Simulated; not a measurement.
# LuBr2O2, PBE: a self-consistent calculation at fixed positions

Program: an electronic-structure code (development build), plane waves with its own PAW datasets. The cell is a crystal's, with a point defect. It was generated, and needn't be a real material.

## Input

Lengths are in Å, energies in eV and positions fractional. Keys for the starting density, mixing and convergence are left out.

```yaml
crystal:
  lattice:
    - [3.85228, 0.10006, 0.13828]
    - [0.10006, 3.712426, -0.002903]
    - [0.306856, -0.006441, 8.524756]
  atoms:
    - { symbol: Lu, position: [0.801651, 0.746997, 0.36871] }
    - { symbol: Br, position: [0.287266, 0.227502, 0.177329] }
    - { symbol: Br, position: [0.789483, 0.713017, 0.81092] }
    - { symbol: O, position: [0.716984, 0.293558, 0.519975] }
    - { symbol: O, position: [0.267741, 0.755483, 0.514005] }
kpoints:
  mp_grid: { grid: [5, 5, 2], shift: [0.5, 0.0, 0.5] }
magnetization:
  spin_polarized: false
scf:
  occupations: { method: gaussian, width: 0.0238 }
  lower_state_search: "off"
hamiltonian:
  pseudopotentials: { kind: paw }
  xc: pbe
basis:
  ecutwfc: 420
```

## Result

- Free energy: -21432.5756 eV per cell, -4286.5151 eV per atom (its zero depends on the PAW datasets)
- Energy extrapolated to zero smearing: -21432.5735 eV per cell
- Valence electrons: 51
- k-points at the start of the run: 25
- Spin: not polarised

Electrons near each atom are the smooth valence density's integral over a sphere (radii in Å: Lu 1.40, Br 1.40, O 0.95). The spheres may overlap, only waves up to 11 Å⁻¹ are summed, and the values aren't ionic charges.

| Atom | Electrons |
|---|---|
| Lu 1 | 22.89 |
| Br 2 | 6.06 |
| Br 3 | 5.66 |
| O 4 | 5.39 |
| O 5 | 5.37 |

Long-wave Fourier components of the smooth valence density, as its integral over the cell times exp(-iG·r), in electrons:

| h k l | d, Å | Re | Im |
|---|---|---|---|
| 0 0 1 | 8.508 | -22.4 | -15.7 |
| 0 0 2 | 4.254 | 2.67 | 17.4 |
| 1 0 0 | 3.841 | 4.59 | 18.0 |
| 0 1 0 | 3.709 | -1.83 | 19.0 |
| 1 0 1 | 3.599 | 3.73 | -15.3 |
| 1 0 -1 | 3.410 | -8.95 | -9.01 |
| 0 1 -1 | 3.405 | -6.15 | -11.9 |
| 0 1 1 | 3.394 | 8.67 | -14.0 |
| 1 0 2 | 2.958 | -21.6 | 5.19 |
| 0 0 3 | 2.836 | 0.49 | -8.13 |
| 0 1 -2 | 2.801 | 19.5 | -0.45 |
| 0 1 2 | 2.789 | -21.0 | -1.93 |
| 1 0 -2 | 2.754 | 16.8 | -7.77 |
| 1 1 0 | 2.741 | -12.0 | 4.26 |

This state isn't known to be the ground state.
